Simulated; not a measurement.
# Mn2I6Rb2, a composed functional: a self-consistent calculation at fixed positions

Program: an electronic-structure code (development build), plane waves with its own PAW datasets. The cell is a known structure type with other elements put in, then strained and with its atoms displaced. It was generated, and needn't be a real material.

## Input

Lengths are in Å, energies in eV and positions fractional. Keys for the starting density, mixing and convergence are left out.

```yaml
crystal:
  lattice:
    - [3.973343, 6.903611, 0.003445]
    - [-3.987147, 6.911581, -0.042789]
    - [0.038835, -0.01908, 6.701645]
  atoms:
    - { symbol: Mn, position: [0.978354, 0.995917, 0.985324] }
    - { symbol: Mn, position: [0.012827, 0.989248, 0.486365] }
    - { symbol: I, position: [0.149386, 0.168602, 0.239685] }
    - { symbol: I, position: [0.818205, 0.327873, 0.770195] }
    - { symbol: I, position: [0.71593, 0.146766, 0.255755] }
    - { symbol: I, position: [0.841305, 0.828604, 0.731868] }
    - { symbol: I, position: [0.163983, 0.677157, 0.25364] }
    - { symbol: I, position: [0.324888, 0.842386, 0.758816] }
    - { symbol: Rb, position: [0.345345, 0.338256, 0.733746] }
    - { symbol: Rb, position: [0.67969, 0.629542, 0.224309] }
kpoints:
  mp_grid: { grid: [2, 2, 2], shift: [0, 0, 0] }
magnetization:
  spin_polarized: false
scf:
  occupations: { method: gaussian, width: 0.0203 }
hamiltonian:
  pseudopotentials: { kind: paw }
  xc: { exchange: pbesol, correlation: pbesol, exx: { coeff: 0.299 } }
total_charge: -2
basis:
  ecutwfc: 420
```

## Result

The hybrid ran on the mesh above. Its free energy and density were then corrected to a 3×3×3 mesh, by adding the change that a PBEsol run showed between the two meshes.

- Free energy: -59004.0632 eV per cell, -5900.4063 eV per atom (its zero depends on the PAW datasets)
- Valence electrons: 152
- k-points at the start of the run: 8
- Spin: not polarised

Electrons near each atom are the smooth valence density's integral over a sphere (radii in Å: Mn 1.40, I 1.40, Rb 1.40). The spheres may overlap, only waves up to 11 Å⁻¹ are summed, and the values aren't ionic charges.

| Atom | Electrons |
|---|---|
| Mn 1 | 14.45 |
| Mn 2 | 14.43 |
| I 3 | 15.22 |
| I 4 | 15.22 |
| I 5 | 15.29 |
| I 6 | 15.23 |
| I 7 | 15.23 |
| I 8 | 15.21 |
| Rb 9 | 7.45 |
| Rb 10 | 7.45 |

Long-wave Fourier components of the smooth valence density, as its integral over the cell times exp(-iG·r), in electrons:

| h k l | d, Å | Re | Im |
|---|---|---|---|
| 1 1 0 | 6.907 | 43.3 | 0.43 |
| 0 1 0 | 6.903 | 37.2 | 1.35 |
| 1 0 0 | 6.891 | 41.7 | 3.98 |
| 0 0 1 | 6.701 | 1.54 | -0.07 |
| 0 1 -1 | 4.840 | 11.0 | -1.90 |
| 1 1 -1 | 4.824 | -7.53 | -1.78 |
| 1 0 1 | 4.822 | -10.7 | -3.25 |
| 1 1 1 | 4.796 | 9.62 | -6.50 |
| 1 0 -1 | 4.787 | 10.4 | 9.08 |
| 0 1 1 | 4.777 | -13.4 | -2.44 |
| 1 2 0 | 3.989 | 9.62 | 1.02 |
| 2 1 0 | 3.983 | 10.8 | 7.85 |
| 1 -1 0 | 3.980 | 10.7 | 0.19 |
| 2 2 0 | 3.454 | -13.4 | 2.82 |

This state isn't known to be the ground state.
